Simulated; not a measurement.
# Ti2Na2S3, a composed functional: a self-consistent calculation at fixed positions

Program: an electronic-structure code (development build), plane waves with its own PAW datasets. The cell is a crystal's, with a point defect. It was generated, and needn't be a real material.

## Input

Lengths are in Å, energies in eV and positions fractional. Keys for the starting density, mixing and convergence are left out.

```yaml
crystal:
  lattice:
    - [5.142446, 2.981453, 0.028816]
    - [-1.700107, 2.957132, 0.032283]
    - [-1.710556, 1.053391, 6.802372]
  atoms:
    - { symbol: Ti, position: [0.99341, 0.013441, 0.00637] }
    - { symbol: Ti, position: [0.50421, 0.495682, 0.984813] }
    - { symbol: Na, position: [0.254708, 0.256738, 0.489828] }
    - { symbol: Na, position: [0.739925, 0.730543, 0.504727] }
    - { symbol: S, position: [0.151804, 0.572932, 0.826206] }
    - { symbol: S, position: [0.367186, 0.884805, 0.190555] }
    - { symbol: S, position: [0.847729, 0.410444, 0.170441] }
kpoints:
  mp_grid: { grid: [3, 6, 3], shift: [0.5, 0.5, 0.0] }
magnetization:
  spin_polarized: false
scf:
  occupations: { method: fermi_dirac }
  lower_state_search: "off"
hamiltonian:
  pseudopotentials: { kind: paw }
  xc: { exchange: r2scan, correlation: pbesol }
basis:
  ecutwfc: 500
```

## Result

- Free energy: -10730.0206 eV per cell, -1532.8601 eV per atom (its zero depends on the PAW datasets)
- Energy extrapolated to zero smearing: -10729.9372 eV per cell
- Valence electrons: 60
- k-points at the start of the run: 27
- Spin: not polarised

Electrons near each atom are the smooth valence density's integral over a sphere (radii in Å: Ti 1.40, Na 1.40, S 1.32). The spheres may overlap, only waves up to 11 Å⁻¹ are summed, and the values aren't ionic charges.

| Atom | Electrons |
|---|---|
| Ti 1 | 11.28 |
| Ti 2 | 11.13 |
| Na 3 | 8.25 |
| Na 4 | 8.23 |
| S 5 | 5.68 |
| S 6 | 5.59 |
| S 7 | 5.75 |

Long-wave Fourier components of the smooth valence density, as its integral over the cell times exp(-iG·r), in electrons:

| h k l | d, Å | Re | Im |
|---|---|---|---|
| 0 0 1 | 6.790 | 11.6 | -4.43 |
| 1 0 0 | 5.890 | 1.54 | -2.90 |
| 1 0 -1 | 4.780 | -0.47 | -1.91 |
| 1 0 1 | 4.179 | 4.16 | 0.97 |
| 0 0 2 | 3.395 | 23.3 | -0.93 |
| 0 1 1 | 3.323 | -1.86 | -3.66 |
| 0 1 0 | 3.293 | -4.14 | 0.80 |
| 1 0 -2 | 3.130 | -4.64 | 2.96 |
| 2 0 0 | 2.945 | -0.95 | 2.27 |
| 1 -1 -1 | 2.928 | -0.03 | -1.70 |
| 1 1 0 | 2.923 | 0.59 | -3.53 |
| 1 1 1 | 2.861 | 19.9 | -0.11 |
| 2 0 -1 | 2.846 | 19.4 | 0.77 |
| 1 -1 0 | 2.828 | 19.9 | 0.21 |

This state isn't known to be the ground state.
